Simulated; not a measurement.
# SO4Zn, r2SCAN: a self-consistent calculation at fixed positions

Program: an electronic-structure code (development build), plane waves with its own PAW datasets. The cell matches entry 1539120 of the Crystallography Open Database, at 1.027 times its volume per atom.

## Input

Lengths are in Å, energies in eV and positions fractional. Keys for the starting density, mixing and convergence are left out.

```yaml
crystal:
  lattice:
    - [0.0, 3.62019, 3.62019]
    - [3.62019, 0.0, 3.62019]
    - [3.62019, 3.62019, 0.0]
  atoms:
    - { symbol: S, position: [0.0, 0.0, 0.0] }
    - { symbol: O, position: [0.88, 0.88, 0.88] }
    - { symbol: O, position: [0.88, 0.88, 0.36] }
    - { symbol: O, position: [0.36, 0.88, 0.88] }
    - { symbol: O, position: [0.88, 0.36, 0.88] }
    - { symbol: Zn, position: [0.75, 0.75, 0.75] }
kpoints:
  mp_grid: { grid: [4, 4, 4], shift: [0.0, 0.0, 0.0] }
magnetization:
  spin_polarized: false
scf:
  occupations: { method: fermi_dirac }
  lower_state_search: "off"
hamiltonian:
  pseudopotentials: { kind: paw }
  xc: r2scan
basis:
  ecutwfc: 500
```

## Result

- Free energy: -6500.4622 eV per cell, -1083.4104 eV per atom (its zero depends on the PAW datasets)
- Energy extrapolated to zero smearing: -6500.4622 eV per cell
- Valence electrons: 42
- k-points at the start of the run: 8
- Spin: not polarised

Electrons near each atom are the smooth valence density's integral over a sphere (radii in Å: S 1.32, O 0.95, Zn 1.40). The spheres may overlap, only waves up to 11 Å⁻¹ are summed, and the values aren't ionic charges.

| Atom | Electrons |
|---|---|
| S 1 | 9.60 |
| O 2 | 6.12 |
| O 3 | 6.12 |
| O 4 | 6.12 |
| O 5 | 6.12 |
| Zn 6 | 15.16 |

Long-wave Fourier components of the smooth valence density, as the integral over the cell of the density times exp(-iG·r), in electrons:

| h k l | d, Å | Re | Im |
|---|---|---|---|
| 0 0 1 | 4.180 | 11.5 | 16.3 |
| 0 1 0 | 4.180 | 11.5 | 16.3 |
| 1 0 0 | 4.180 | 11.5 | 16.3 |
| 1 1 1 | 4.180 | 11.5 | -16.3 |
| 0 1 1 | 3.620 | -4.96 | 0.00 |
| 1 0 1 | 3.620 | -4.96 | 0.00 |
| 1 1 0 | 3.620 | -4.96 | 0.00 |
| 0 1 -1 | 2.560 | 9.24 | 0.00 |
| 1 0 -1 | 2.560 | 9.24 | 0.00 |
| 1 1 2 | 2.560 | 9.24 | 0.00 |
| 1 -1 0 | 2.560 | 9.24 | 0.00 |
| 1 2 1 | 2.560 | 9.24 | 0.00 |
| 2 1 1 | 2.560 | 9.24 | 0.00 |
| 0 1 2 | 2.183 | -3.64 | -1.92 |

This state isn't known to be the ground state.
